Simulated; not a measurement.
# BaNi2Se2, PBE: a self-consistent calculation at fixed positions

Program: an electronic-structure code (development build), plane waves with its own PAW datasets. The cell is a known structure type with other elements put in, then strained and with its atoms displaced. It was generated, and needn't be a real material.

## Input

Lengths are in Å, energies in eV and positions fractional. Keys for the starting density, mixing and convergence are left out.

```yaml
crystal:
  lattice:
    - [-0.017239, 3.856697, 0.039779]
    - [3.842624, -0.017239, 0.078925]
    - [1.777288, 1.851484, -6.469786]
  atoms:
    - { symbol: Ba, position: [0.014236, 0.014402, 0.983918] }
    - { symbol: Ni, position: [0.739744, 0.25028, 0.515313] }
    - { symbol: Ni, position: [0.257766, 0.718192, 0.521133] }
    - { symbol: Se, position: [0.347163, 0.337067, 0.285839] }
    - { symbol: Se, position: [0.652265, 0.659912, 0.702697] }
kpoints:
  mp_grid: { grid: [5, 5, 3], shift: [0.5, 0.0, 0.0] }
magnetization:
  spin_polarized: false
scf:
  occupations: { method: fermi_dirac }
  lower_state_search: "off"
hamiltonian:
  pseudopotentials: { kind: paw }
  xc: pbe
basis:
  ecutwfc: 420
```

## Result

- Free energy: -28570.7162 eV per cell, -5714.1432 eV per atom (its zero depends on the PAW datasets)
- Energy extrapolated to zero smearing: -28570.6218 eV per cell
- Valence electrons: 78
- k-points at the start of the run: 38
- Spin: not polarised

Electrons near each atom are the smooth valence density's integral over a sphere (radii in Å: Ba 1.40, Ni 1.38, Se 1.40). The spheres may overlap, only waves up to 11 Å⁻¹ are summed, and the values aren't ionic charges.

| Atom | Electrons |
|---|---|
| Ba 1 | 7.41 |
| Ni 2 | 17.94 |
| Ni 3 | 17.97 |
| Se 4 | 15.22 |
| Se 5 | 15.51 |

Long-wave Fourier components of the smooth valence density, as its integral over the cell times exp(-iG·r), in electrons:

| h k l | d, Å | Re | Im |
|---|---|---|---|
| 0 0 1 | 6.524 | -33.4 | 4.34 |
| 0 1 0 | 3.726 | -11.2 | -0.89 |
| 1 0 0 | 3.719 | -11.1 | -0.50 |
| 1 0 1 | 3.677 | -8.80 | -0.75 |
| 0 1 1 | 3.643 | -9.56 | -0.72 |
| 0 0 2 | 3.262 | 11.5 | -7.11 |
| 0 1 -1 | 2.940 | 26.9 | -0.48 |
| 1 0 -1 | 2.916 | 24.2 | -1.17 |
| 1 0 2 | 2.856 | 19.6 | 2.30 |
| 0 1 2 | 2.821 | 19.5 | 2.05 |
| 1 -1 0 | 2.734 | -2.32 | 2.20 |
| 1 1 1 | 2.708 | -3.02 | 0.94 |
| 1 1 0 | 2.541 | 19.6 | 2.14 |
| 1 -1 1 | 2.535 | 20.4 | -4.95 |

This state isn't known to be the ground state.
